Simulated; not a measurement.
# Ag2S4Ni2, r2SCAN: a self-consistent calculation at fixed positions

Program: an electronic-structure code (development build), plane waves with its own PAW datasets. The cell is a known structure type with other elements put in, then strained and with its atoms displaced. It was generated, and needn't be a real material.

## Input

Lengths are in Å, energies in eV and positions fractional. Keys for the starting density, mixing and convergence are left out.

```yaml
crystal:
  lattice:
    - [-0.061078, 5.657047, 0.010844]
    - [5.688741, -0.061078, -0.05178]
    - [2.860946, 2.788118, -5.188972]
  atoms:
    - { symbol: Ag, position: [0.993666, 0.955551, 0.014671] }
    - { symbol: Ag, position: [0.74003, 0.242148, 0.506508] }
    - { symbol: S, position: [0.391509, 0.356221, 0.756979] }
    - { symbol: S, position: [0.58453, 0.144466, 0.257565] }
    - { symbol: S, position: [0.871381, 0.836866, 0.715467] }
    - { symbol: S, position: [0.12711, 0.637067, 0.292002] }
    - { symbol: Ni, position: [0.5229, 0.525673, 0.985239] }
    - { symbol: Ni, position: [0.243697, 0.763393, 0.493814] }
kpoints:
  mp_grid: { grid: [4, 4, 4], shift: [0.0, 0.0, 0.0] }
magnetization:
  spin_polarized: true
scf:
  occupations: { method: gaussian, width: 0.0174 }
hamiltonian:
  pseudopotentials: { kind: paw }
  xc: r2scan
basis:
  ecutwfc: 500
```

## Result

- Free energy: -30521.8987 eV per cell, -3815.2373 eV per atom (its zero depends on the PAW datasets)
- Energy extrapolated to zero smearing: -30521.8986 eV per cell
- Valence electrons: 98
- k-points at the start of the run: 36
- Spin: collinear
- Total spin moment of the cell: about 0.2 μB

Electrons near each atom are the smooth valence density's integral over a sphere (radii in Å: Ag 1.40, S 1.32, Ni 1.38). The spheres may overlap, only waves up to 11 Å⁻¹ are summed, and the values aren't ionic charges. The spin moments are the program's own, from other spheres that don't overlap.

| Atom | Electrons | Spin moment, μB |
|---|---|---|
| Ag 1 | 18.06 | 0.02 |
| Ag 2 | 18.25 | 0.03 |
| S 3 | 5.32 | 0.01 |
| S 4 | 5.37 | 0.01 |
| S 5 | 5.55 | -0.01 |
| S 6 | 5.50 | 0.08 |
| Ni 7 | 17.54 | -1.16 |
| Ni 8 | 17.76 | 1.11 |

Long-wave Fourier components of the smooth valence density, as its integral over the cell times exp(-iG·r), in electrons:

| h k l | d, Å | Re | Im |
|---|---|---|---|
| 0 0 1 | 5.168 | -2.28 | 0.08 |
| 0 1 1 | 5.021 | -1.35 | 2.07 |
| 1 0 0 | 4.969 | -1.18 | 2.53 |
| 1 0 1 | 4.954 | -3.35 | 0.09 |
| 0 1 0 | 4.945 | 1.27 | 6.94 |
| 1 -1 0 | 4.054 | -0.19 | -8.74 |
| 1 1 1 | 3.968 | -0.47 | -3.45 |
| 1 -1 -1 | 3.214 | 54.3 | -12.0 |
| 1 -1 1 | 3.166 | 53.2 | 10.2 |
| 1 1 2 | 3.163 | 53.6 | -9.15 |
| 1 1 0 | 3.132 | 51.2 | 11.8 |
| 0 1 2 | 2.971 | -0.74 | 0.67 |
| 1 0 -1 | 2.947 | 0.56 | 5.55 |
| 1 0 2 | 2.938 | 3.49 | -3.23 |

This state isn't known to be the ground state.
